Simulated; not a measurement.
# O2Cl2Ti2, HSE06: a self-consistent calculation at fixed positions

Program: an electronic-structure code (development build), plane waves with its own PAW datasets. The cell is strained, with displaced atoms. It was generated, and needn't be a real material.

## Input

Lengths are in Å, energies in eV and positions fractional. Keys for the starting density, mixing and convergence are left out.

```yaml
crystal:
  lattice:
    - [3.810202, 0.074163, -0.020239]
    - [0.065838, 3.38249, -0.159511]
    - [-0.043006, -0.381811, 7.866394]
  atoms:
    - { symbol: O, position: [0.789528, 0.740652, 0.947434], spin: 0.0 }
    - { symbol: O, position: [0.234652, 0.251391, 0.054168], spin: 0.0 }
    - { symbol: Cl, position: [0.247146, 0.22439, 0.659422], spin: 0.0 }
    - { symbol: Cl, position: [0.752928, 0.736107, 0.32863], spin: 0.0 }
    - { symbol: Ti, position: [0.262436, 0.769002, 0.878678], spin: 1.0 }
    - { symbol: Ti, position: [0.726838, 0.25485, 0.116035], spin: 1.0 }
kpoints:
  mp_grid: { grid: [5, 5, 3], shift: [0, 0, 0] }
magnetization:
  spin_polarized: true
scf:
  occupations: { method: cold, width: 0.0185 }
hamiltonian:
  pseudopotentials: { kind: paw }
  xc: hse06
basis:
  ecutwfc: 420
```

## Result

- Free energy: -8302.5710 eV per cell, -1383.7618 eV per atom (its zero depends on the PAW datasets)
- Energy extrapolated to zero smearing: -8302.5710 eV per cell
- Valence electrons: 50
- k-points at the start of the run: 38
- Spin: collinear
- Total spin moment of the cell: about 2.0 μB

Electrons near each atom are the smooth valence density's integral over a sphere (radii in Å: O 0.95, Cl 1.28, Ti 1.40). The spheres may overlap, only waves up to 11 Å⁻¹ are summed, and the values aren't ionic charges. The spin moments are the program's own, from other spheres that don't overlap.

| Atom | Electrons | Spin moment, μB |
|---|---|---|
| O 1 | 5.82 | 0.00 |
| O 2 | 5.83 | 0.00 |
| Cl 3 | 6.30 | 0.01 |
| Cl 4 | 6.34 | 0.01 |
| Ti 5 | 11.29 | 0.67 |
| Ti 6 | 11.39 | 0.68 |

Long-wave Fourier components of the smooth valence density, as its integral over the cell times exp(-iG·r), in electrons:

| h k l | d, Å | Re | Im |
|---|---|---|---|
| 0 0 1 | 7.840 | 20.4 | -0.04 |
| 0 0 2 | 3.920 | 4.81 | -0.40 |
| 1 0 0 | 3.808 | 0.04 | -0.19 |
| 1 0 -1 | 3.436 | -14.5 | -0.29 |
| 1 0 1 | 3.414 | 14.9 | 0.89 |
| 0 1 0 | 3.369 | 0.63 | -0.04 |
| 0 1 -1 | 3.208 | 6.64 | -1.52 |
| 0 1 1 | 2.994 | -6.51 | 1.45 |
| 1 0 -2 | 2.742 | -1.94 | -0.84 |
| 1 0 2 | 2.720 | 3.82 | 0.85 |
| 0 1 -2 | 2.684 | 23.1 | -0.99 |
| 0 0 3 | 2.613 | 2.12 | 0.18 |
| 1 1 0 | 2.572 | -0.85 | -0.79 |
| 1 1 -1 | 2.503 | 2.99 | 0.07 |

This state isn't known to be the ground state. A hybrid can settle in a wrong state on a partly filled d or f shell, so these values are doubtful.
